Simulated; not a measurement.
# GaKO2, r2SCAN50: a self-consistent calculation at fixed positions

Program: an electronic-structure code (development build), plane waves with its own PAW datasets. The cell is a known structure type with other elements put in, at an estimated volume, with no exact symmetry. It was generated, and needn't be a real material.

## Input

Lengths are in Å, energies in eV and positions fractional. Keys for the starting density, mixing and convergence are left out.

```yaml
crystal:
  lattice:
    - [3.32954757, -0.03872973, -0.04111843]
    - [-1.69831484, 2.8938178, 0.01856256]
    - [-1.75089254, 0.97331351, 6.08496168]
  atoms:
    - { symbol: Ga, position: [0.49889, 0.492222, 0.501668] }
    - { symbol: K, position: [0.988931, 0.986189, 0.991988] }
    - { symbol: O, position: [0.22276, 0.765539, 0.66849] }
    - { symbol: O, position: [0.77603, 0.235636, 0.332399] }
kpoints:
  mp_grid: { grid: [4, 4, 2], shift: [0, 0, 0] }
magnetization:
  spin_polarized: false
scf:
  occupations: { method: cold, width: 0.1269 }
hamiltonian:
  pseudopotentials: { kind: paw }
  xc: r2scan50
basis:
  ecutwfc: 500
```

## Result

The hybrid ran on the mesh above. Its free energy and density were then corrected to a 6×6×3 mesh, by adding the change that an r2SCAN run showed between the two meshes.

- Free energy: -6467.1988 eV per cell, -1616.7997 eV per atom (its zero depends on the PAW datasets)
- Valence electrons: 34
- k-points at the start of the run: 20
- Spin: not polarised

Electrons near each atom are the smooth valence density's integral over a sphere (radii in Å: Ga 1.40, K 1.40, O 0.95). The spheres may overlap, only waves up to 11 Å⁻¹ are summed, and the values aren't ionic charges.

| Atom | Electrons |
|---|---|
| Ga 1 | 11.79 |
| K 2 | 7.90 |
| O 3 | 5.68 |
| O 4 | 5.66 |

Long-wave Fourier components of the smooth valence density, as the integral over the cell of the density times exp(-iG·r), in electrons:

| h k l | d, Å | Re | Im |
|---|---|---|---|
| 0 0 1 | 6.064 | -9.68 | 0.50 |
| 0 0 2 | 3.032 | 9.20 | 0.35 |
| 1 -1 -1 | 2.882 | -1.61 | -0.03 |
| 0 1 0 | 2.840 | -3.04 | -0.01 |
| 1 0 0 | 2.808 | -2.41 | 0.27 |
| 1 -1 0 | 2.755 | 4.84 | -0.51 |
| 0 1 1 | 2.739 | 5.25 | 1.01 |
| 1 0 -1 | 2.738 | 5.05 | 0.18 |
| 1 -1 -2 | 2.474 | 17.8 | -0.58 |
| 0 1 -1 | 2.431 | 18.3 | 0.62 |
| 1 0 1 | 2.392 | 17.7 | 0.45 |
| 1 0 -2 | 2.269 | 1.33 | -0.27 |
| 0 1 2 | 2.253 | 1.55 | 0.40 |
| 1 -1 1 | 2.250 | 0.88 | 0.54 |

This state isn't known to be the ground state.
